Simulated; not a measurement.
# IYbTl2O4, r2SCAN: a self-consistent calculation at fixed positions

Program: an electronic-structure code (development build), plane waves with its own PAW datasets. The cell is a known structure type with other elements put in, at an estimated volume. It was generated, and needn't be a real material.

## Input

Lengths are in Å, energies in eV and positions fractional. Keys for the starting density, mixing and convergence are left out.

```yaml
crystal:
  lattice:
    - [3.88487, 0.0, 0.0]
    - [0.0, 3.88487, 0.0]
    - [0.0, 0.0, 9.572319]
  atoms:
    - { symbol: I, position: [0.0, 0.0, 0.5] }
    - { symbol: Yb, position: [0.0, 0.0, 0.0] }
    - { symbol: Tl, position: [0.5, 0.5, 0.7429] }
    - { symbol: Tl, position: [0.5, 0.5, 0.2571] }
    - { symbol: O, position: [0.5, 0.0, 0.862] }
    - { symbol: O, position: [0.0, 0.5, 0.862] }
    - { symbol: O, position: [0.5, 0.0, 0.138] }
    - { symbol: O, position: [0.0, 0.5, 0.138] }
kpoints:
  mp_grid: { grid: [5, 5, 2], shift: [0.5, 0.5, 0.5] }
magnetization:
  spin_polarized: false
scf:
  occupations: { method: fermi_dirac }
  lower_state_search: standard
hamiltonian:
  pseudopotentials: { kind: paw }
  xc: r2scan
basis:
  ecutwfc: 500
```

## Result

- Free energy: -46525.0141 eV per cell, -5815.6268 eV per atom (its zero depends on the PAW datasets)
- Energy extrapolated to zero smearing: -46524.9073 eV per cell
- Valence electrons: 91
- k-points at the start of the run: 6
- Spin: not polarised

Electrons near each atom are the smooth valence density's integral over a sphere (radii in Å: I 1.40, Yb 1.40, Tl 1.40, O 0.95). The spheres may overlap, only waves up to 11 Å⁻¹ are summed, and the values aren't ionic charges.

| Atom | Electrons |
|---|---|
| I 1 | 15.05 |
| Yb 2 | 22.01 |
| Tl 3 | 11.19 |
| Tl 4 | 11.19 |
| O 5 | 5.63 |
| O 6 | 5.63 |
| O 7 | 5.63 |
| O 8 | 5.63 |

Long-wave Fourier components of the smooth valence density, as its integral over the cell times exp(-iG·r), in electrons:

| h k l | d, Å | Re | Im |
|---|---|---|---|
| 0 0 1 | 9.572 | 21.0 | 0.00 |
| 0 0 2 | 4.786 | 10.6 | 0.00 |
| 0 1 0 | 3.885 | 13.7 | 0.00 |
| 1 0 0 | 3.885 | 13.7 | 0.00 |
| 0 1 1 | 3.600 | 7.13 | 0.00 |
| 0 1 -1 | 3.600 | 7.13 | 0.00 |
| 1 0 1 | 3.600 | 7.13 | 0.00 |
| 1 0 -1 | 3.600 | 7.13 | 0.00 |
| 0 0 3 | 3.191 | -7.90 | 0.00 |
| 0 1 2 | 3.016 | 40.3 | 0.00 |
| 0 1 -2 | 3.016 | 40.3 | 0.00 |
| 1 0 2 | 3.016 | 40.3 | 0.00 |
| 1 0 -2 | 3.016 | 40.3 | 0.00 |
| 1 1 0 | 2.747 | 20.3 | 0.00 |

This state isn't known to be the ground state.
